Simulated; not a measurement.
# Gd4Sn2S10, LDA: a self-consistent calculation at fixed positions

Program: an electronic-structure code (development build), plane waves with its own PAW datasets. The cell is strained, with displaced atoms. It was generated, and needn't be a real material.

## Input

Lengths are in Å, energies in eV and positions fractional. Keys for the starting density, mixing and convergence are left out.

```yaml
crystal:
  lattice:
    - [7.602314, -0.091225, -0.143736]
    - [-0.133187, 11.513787, -0.204865]
    - [-0.071035, -0.069347, 3.797132]
  atoms:
    - { symbol: Gd, position: [0.463178, 0.170782, 0.509651] }
    - { symbol: Gd, position: [0.53457, 0.83362, 0.490446] }
    - { symbol: Gd, position: [0.956258, 0.324024, 0.509036] }
    - { symbol: Gd, position: [0.038662, 0.677515, 0.494204] }
    - { symbol: Sn, position: [0.00558, 0.988799, 0.988442] }
    - { symbol: Sn, position: [0.511913, 0.493683, 0.004557] }
    - { symbol: S, position: [0.803773, 0.088154, 0.495082] }
    - { symbol: S, position: [0.168674, 0.913537, 0.48946] }
    - { symbol: S, position: [0.321478, 0.402285, 0.496178] }
    - { symbol: S, position: [0.676692, 0.581827, 0.521317] }
    - { symbol: S, position: [0.184249, 0.197868, 0.999268] }
    - { symbol: S, position: [0.831112, 0.817667, 0.01112] }
    - { symbol: S, position: [0.677858, 0.304965, 0.995377] }
    - { symbol: S, position: [0.338551, 0.690499, 0.991127] }
    - { symbol: S, position: [0.506646, 0.006494, 0.013682] }
    - { symbol: S, position: [0.014929, 0.499396, 0.004232] }
kpoints:
  mp_grid: { grid: [3, 2, 5], shift: [0.0, 0.5, 0.5] }
magnetization:
  spin_polarized: false
scf:
  occupations: { method: gaussian, width: 0.0114 }
  lower_state_search: "off"
hamiltonian:
  pseudopotentials: { kind: paw }
  xc: lda
basis:
  ecutwfc: 420
```

## Result

- Free energy: -56955.3042 eV per cell, -3559.7065 eV per atom (its zero depends on the PAW datasets)
- Energy extrapolated to zero smearing: -56955.2935 eV per cell
- Valence electrons: 160
- k-points at the start of the run: 15
- Spin: not polarised

Electrons near each atom are the smooth valence density's integral over a sphere (radii in Å: Gd 1.40, Sn 1.40, S 1.32). The spheres may overlap, only waves up to 11 Å⁻¹ are summed, and the values aren't ionic charges.

| Atom | Electrons |
|---|---|
| Gd 1 | 15.89 |
| Gd 2 | 15.82 |
| Gd 3 | 15.83 |
| Gd 4 | 15.81 |
| Sn 5 | 12.39 |
| Sn 6 | 12.33 |
| S 7 | 5.25 |
| S 8 | 5.41 |
| S 9 | 5.28 |
| S 10 | 5.34 |
| S 11 | 5.26 |
| S 12 | 5.39 |
| S 13 | 5.35 |
| S 14 | 5.29 |
| S 15 | 5.34 |
| S 16 | 5.29 |

Long-wave Fourier components of the smooth valence density, as its integral over the cell times exp(-iG·r), in electrons:

| h k l | d, Å | Re | Im |
|---|---|---|---|
| 0 1 0 | 11.505 | 1.80 | -0.82 |
| 1 0 0 | 7.597 | -0.99 | 0.88 |
| 1 -1 0 | 6.412 | -4.63 | -2.78 |
| 1 1 0 | 6.269 | -2.65 | 1.85 |
| 0 2 0 | 5.753 | -6.86 | 3.61 |
| 1 -2 0 | 4.641 | 5.43 | -0.64 |
| 1 2 0 | 4.533 | -8.97 | 3.31 |
| 0 3 0 | 3.835 | -0.41 | 2.43 |
| 2 0 0 | 3.798 | 53.2 | -2.03 |
| 0 0 1 | 3.793 | -23.3 | 0.40 |
| 0 1 -1 | 3.643 | -3.30 | 0.62 |
| 2 -1 0 | 3.634 | -13.9 | -1.88 |
| 2 1 0 | 3.581 | 15.7 | 2.79 |
| 0 1 1 | 3.564 | 1.06 | 0.20 |

This state isn't known to be the ground state.
